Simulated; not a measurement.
# NaBr6LaCs2, r2SCAN: a self-consistent calculation at fixed positions

Program: an electronic-structure code (development build), plane waves with its own PAW datasets. The cell is a slab in vacuum. It was generated, and needn't be a real material.

## Input

Lengths are in Å, energies in eV and positions fractional. Keys for the starting density, mixing and convergence are left out.

```yaml
crystal:
  lattice:
    - [8.265897, 0.0, 0.0]
    - [3.930634, -7.0984, 0.0]
    - [0.0, 0.0, 21.97873816]
  atoms:
    - { symbol: Na, position: [0.802942, 0.786155, 0.6132626] }
    - { symbol: Br, position: [0.956797, 0.457897, 0.53017203] }
    - { symbol: Br, position: [0.278636, 0.301178, 0.38981999] }
    - { symbol: Br, position: [0.30847, 0.809842, 0.38969044] }
    - { symbol: Br, position: [0.956679, 0.983747, 0.53968201] }
    - { symbol: Br, position: [0.486915, 0.946002, 0.54547922] }
    - { symbol: Br, position: [0.779858, 0.278057, 0.38705171] }
    - { symbol: La, position: [0.147173, 0.09369, 0.4620682] }
    - { symbol: Cs, position: [0.481266, 0.473456, 0.52628295] }
    - { symbol: Cs, position: [0.859466, 0.717562, 0.3867374] }
kpoints:
  mp_grid: { grid: [3, 3, 1], shift: [0.5, 0.0, 0.0] }
magnetization:
  spin_polarized: false
scf:
  occupations: { method: fermi_dirac, width: 0.0616 }
  lower_state_search: "off"
hamiltonian:
  pseudopotentials: { kind: paw }
  xc: r2scan
efield:
  axis: 3
  dipole_correction: true
  amplitude: -0.169
basis:
  ecutwfc: 500
```

## Result

- Free energy: -35900.9667 eV per cell, -3590.0967 eV per atom (its zero depends on the PAW datasets)
- Energy extrapolated to zero smearing: -35900.9667 eV per cell
- Valence electrons: 80
- k-points at the start of the run: 5
- Spin: not polarised

Electrons near each atom are the smooth valence density's integral over a sphere (radii in Å: Na 1.40, Br 1.40, La 1.40, Cs 1.40). The spheres may overlap, only waves up to 11 Å⁻¹ are summed, and the values aren't ionic charges.

| Atom | Electrons |
|---|---|
| Na 1 | 8.17 |
| Br 2 | 6.13 |
| Br 3 | 6.12 |
| Br 4 | 6.19 |
| Br 5 | 6.17 |
| Br 6 | 6.12 |
| Br 7 | 6.07 |
| La 8 | 8.23 |
| Cs 9 | 6.66 |
| Cs 10 | 6.67 |

Long-wave Fourier components of the smooth valence density, as its integral over the cell times exp(-iG·r), in electrons:

| h k l | d, Å | Re | Im |
|---|---|---|---|
| 0 0 1 | 21.979 | -68.5 | -9.52 |
| 0 0 2 | 10.989 | 40.2 | 11.8 |
| 0 0 3 | 7.326 | -9.39 | -5.12 |
| 1 0 0 | 7.231 | 8.97 | 2.37 |
| 0 1 0 | 7.098 | 5.90 | 3.42 |
| 1 1 0 | 7.054 | -6.14 | -6.00 |
| 1 0 1 | 6.869 | -14.6 | -2.01 |
| 1 0 -1 | 6.869 | -0.53 | 0.53 |
| 0 1 1 | 6.755 | -11.6 | 0.28 |
| 0 1 -1 | 6.755 | 0.66 | -3.48 |
| 1 1 1 | 6.717 | -0.17 | 2.62 |
| 1 1 -1 | 6.717 | 8.54 | 10.4 |
| 1 0 2 | 6.041 | 15.5 | -0.98 |
| 1 0 -2 | 6.041 | -7.35 | -5.37 |

This state isn't known to be the ground state.
